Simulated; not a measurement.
# Cr2Cl2O2, r2SCAN with spin-orbit coupling: a self-consistent calculation at fixed positions

Program: an electronic-structure code (development build), plane waves with its own PAW datasets. The cell is a known structure type with other elements put in, at an estimated volume. It was generated, and needn't be a real material.

## Input

Lengths are in Å, energies in eV and positions fractional. Keys for the starting density, mixing and convergence are left out.

```yaml
crystal:
  lattice:
    - [3.790696, 0.0, 0.0]
    - [0.0, 7.939402, 0.0]
    - [0.0, 0.0, 3.311343]
  atoms:
    - { symbol: Cr, position: [0.25, 0.11568, 0.75], spin: 3, spin_axis: [1.0, 0.0, 0.0] }
    - { symbol: Cr, position: [0.75, 0.88432, 0.25], spin: 3, spin_axis: [1.0, 0.0, 0.0] }
    - { symbol: Cl, position: [0.25, 0.33003, 0.25] }
    - { symbol: Cl, position: [0.75, 0.66997, 0.75] }
    - { symbol: O, position: [0.25, 0.95168, 0.25] }
    - { symbol: O, position: [0.75, 0.04832, 0.75] }
kpoints:
  mp_grid: { grid: [5, 3, 5], shift: [0.5, 0.5, 0.5] }
magnetization:
  noncollinear: true
  spin_orbit: true
scf:
  occupations: { method: fermi_dirac }
hamiltonian:
  pseudopotentials: { kind: paw_fr }
  xc: r2scan
basis:
  ecutwfc: 500
```

## Result

- Free energy: -10073.5156 eV per cell, -1678.9193 eV per atom (its zero depends on the PAW datasets)
- Energy extrapolated to zero smearing: -10073.5155 eV per cell
- Valence electrons: 54
- k-points at the start of the run: 18
- Spin: spinor wavefunctions
- Total spin moment of the cell: about (6.0, 0.0, 0.0) μB

Electrons near each atom are the smooth valence density's integral over a sphere (radii in Å: Cr 1.40, Cl 1.28, O 0.95). The spheres may overlap, only waves up to 11 Å⁻¹ are summed, and the values aren't ionic charges. The spin moments are the program's own, under a smooth weight round each atom that overlaps its neighbours', so an atom can show some of a neighbour's spin and they needn't add up to the total.

| Atom | Electrons | Spin moment (x, y, z), μB |
|---|---|---|
| Cr 1 | 13.57 | 2.67, 0.00, 0.00 |
| Cr 2 | 13.57 | 2.67, 0.00, 0.00 |
| Cl 3 | 6.26 | 0.05, 0.00, 0.00 |
| Cl 4 | 6.26 | 0.05, 0.00, 0.00 |
| O 5 | 5.76 | 0.41, 0.00, 0.00 |
| O 6 | 5.76 | 0.41, 0.00, 0.00 |

Long-wave Fourier components of the smooth valence density, as its integral over the cell times exp(-iG·r), in electrons:

| h k l | d, Å | Re | Im |
|---|---|---|---|
| 0 1 0 | 7.939 | 24.2 | 0.00 |
| 0 2 0 | 3.970 | 5.78 | 0.00 |
| 1 1 0 | 3.421 | -17.5 | 0.00 |
| 1 -1 0 | 3.421 | 17.5 | 0.00 |
| 0 1 1 | 3.056 | 8.78 | 0.00 |
| 0 1 -1 | 3.056 | -8.78 | 0.00 |
| 1 2 0 | 2.741 | -7.50 | 0.00 |
| 1 -2 0 | 2.741 | 7.50 | 0.00 |
| 0 3 0 | 2.647 | 1.03 | 0.00 |
| 0 2 1 | 2.543 | 25.4 | 0.00 |
| 0 2 -1 | 2.543 | -25.4 | 0.00 |
| 1 0 1 | 2.494 | 3.37 | 0.00 |
| 1 0 -1 | 2.494 | -3.37 | 0.00 |
| 1 1 1 | 2.379 | 6.72 | 0.00 |

This state isn't known to be the ground state.
